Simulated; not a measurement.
# Ru3B2As, HSE06: a self-consistent calculation at fixed positions

Program: an electronic-structure code (development build), plane waves with its own PAW datasets. The cell is a crystal's, with a point defect. It was generated, and needn't be a real material.

## Input

Lengths are in Å, energies in eV and positions fractional. Keys for the starting density, mixing and convergence are left out.

```yaml
crystal:
  lattice:
    - [2.590492, 4.43071, -0.037724]
    - [-2.651102, 4.465703, -0.037556]
    - [-9.3e-05, -0.02399, 2.881972]
  atoms:
    - { symbol: Ru, position: [0.992001, 0.009479, 0.007122] }
    - { symbol: B, position: [0.328789, 0.336634, 0.996654] }
    - { symbol: B, position: [0.66794, 0.672327, 0.987326] }
    - { symbol: Ru, position: [0.497862, 0.498428, 0.51028] }
    - { symbol: Ru, position: [0.508397, 0.001592, 0.507784] }
    - { symbol: As, position: [0.99359, 0.502854, 0.508385] }
kpoints:
  mp_grid: { grid: [2, 2, 4], shift: [0, 0, 0] }
magnetization:
  spin_polarized: false
scf:
  occupations: { method: fermi_dirac }
hamiltonian:
  pseudopotentials: { kind: paw }
  xc: hse06
basis:
  ecutwfc: 420
```

## Result

The hybrid ran on the mesh above. Its free energy and density were then corrected to a 4×4×6 mesh, by adding the change that a PBE run showed between the two meshes.

- Free energy: -22806.0510 eV per cell, -3801.0085 eV per atom (its zero depends on the PAW datasets)
- Valence electrons: 69
- k-points at the start of the run: 12
- Spin: not polarised

Electrons near each atom are the smooth valence density's integral over a sphere (radii in Å: Ru 1.40, B 1.15, As 1.40). The spheres may overlap, only waves up to 11 Å⁻¹ are summed, and the values aren't ionic charges.

| Atom | Electrons |
|---|---|
| Ru 1 | 14.88 |
| B 2 | 3.52 |
| B 3 | 3.54 |
| Ru 4 | 15.97 |
| Ru 5 | 15.93 |
| As 6 | 14.93 |

Long-wave Fourier components of the smooth valence density, as its integral over the cell times exp(-iG·r), in electrons:

| h k l | d, Å | Re | Im |
|---|---|---|---|
| 0 1 0 | 4.543 | -1.69 | -0.72 |
| 1 0 0 | 4.489 | -2.49 | 1.61 |
| 1 1 0 | 4.447 | -1.76 | 0.74 |
| 0 0 1 | 2.882 | -16.5 | 1.33 |
| 1 -1 0 | 2.621 | 1.43 | 0.88 |
| 1 2 0 | 2.596 | 2.81 | -0.31 |
| 2 1 0 | 2.566 | 1.27 | -1.50 |
| 0 1 -1 | 2.443 | 15.4 | 0.55 |
| 1 1 -1 | 2.437 | 15.2 | 0.21 |
| 1 0 -1 | 2.435 | 13.6 | 0.57 |
| 0 1 1 | 2.424 | 15.1 | -1.40 |
| 1 0 1 | 2.416 | 13.4 | -1.09 |
| 1 1 1 | 2.400 | 15.1 | -1.24 |
| 0 2 0 | 2.271 | 28.2 | -1.06 |

This state isn't known to be the ground state.
